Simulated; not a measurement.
# Mg3Pt2Si2, r2SCAN: a self-consistent calculation at fixed positions

Program: an electronic-structure code (development build), plane waves with its own PAW datasets. The cell is a crystal's, with a point defect. It was generated, and needn't be a real material.

## Input

Lengths are in Å, energies in eV and positions fractional. Keys for the starting density, mixing and convergence are left out.

```yaml
crystal:
  lattice:
    - [2.153901, 3.738301, -0.002037]
    - [-2.14042, 3.730518, 0.006204]
    - [-0.016548, 0.00483, 8.671787]
  atoms:
    - { symbol: Mg, position: [0.393876, 0.216287, 0.581087] }
    - { symbol: Mg, position: [0.688252, 0.686821, 0.121068] }
    - { symbol: Mg, position: [0.673071, 0.699019, 0.400544] }
    - { symbol: Pt, position: [0.370161, 0.328185, 0.203423] }
    - { symbol: Pt, position: [0.634607, 0.681173, 0.76322] }
    - { symbol: Si, position: [0.013841, 0.044824, 0.263273] }
    - { symbol: Si, position: [0.020381, 0.952795, 0.766401] }
kpoints:
  mp_grid: { grid: [5, 5, 2], shift: [0.0, 0.0, 0.0] }
magnetization:
  spin_polarized: false
scf:
  occupations: { method: fermi_dirac }
  lower_state_search: "off"
hamiltonian:
  pseudopotentials: { kind: paw }
  xc: r2scan
basis:
  ecutwfc: 500
```

## Result

- Free energy: -32131.9763 eV per cell, -4590.2823 eV per atom (its zero depends on the PAW datasets)
- Energy extrapolated to zero smearing: -32131.9224 eV per cell
- Valence electrons: 74
- k-points at the start of the run: 26
- Spin: not polarised

Electrons near each atom are the smooth valence density's integral over a sphere (radii in Å: Mg 1.40, Pt 1.40, Si 1.40). The spheres may overlap, only waves up to 11 Å⁻¹ are summed, and the values aren't ionic charges.

| Atom | Electrons |
|---|---|
| Mg 1 | 8.98 |
| Mg 2 | 9.28 |
| Mg 3 | 9.08 |
| Pt 4 | 17.23 |
| Pt 5 | 17.10 |
| Si 6 | 3.49 |
| Si 7 | 3.32 |

Long-wave Fourier components of the smooth valence density, as its integral over the cell times exp(-iG·r), in electrons:

| h k l | d, Å | Re | Im |
|---|---|---|---|
| 0 0 1 | 8.672 | -2.62 | -6.74 |
| 0 0 2 | 4.336 | -22.6 | -12.0 |
| 1 1 0 | 3.734 | -22.9 | -6.02 |
| 1 0 0 | 3.729 | -26.7 | 9.06 |
| 0 1 0 | 3.717 | -11.9 | 7.22 |
| 1 1 1 | 3.431 | 16.1 | 1.69 |
| 1 0 -1 | 3.429 | 9.33 | 0.82 |
| 1 1 -1 | 3.429 | -8.40 | -3.81 |
| 1 0 1 | 3.422 | -3.76 | 2.75 |
| 0 1 1 | 3.421 | -13.3 | 7.93 |
| 0 1 -1 | 3.412 | 5.93 | -1.11 |
| 0 0 3 | 2.891 | -13.3 | -8.26 |
| 1 1 2 | 2.831 | 11.2 | 8.14 |
| 1 0 -2 | 2.831 | 15.3 | -8.44 |

This state isn't known to be the ground state.
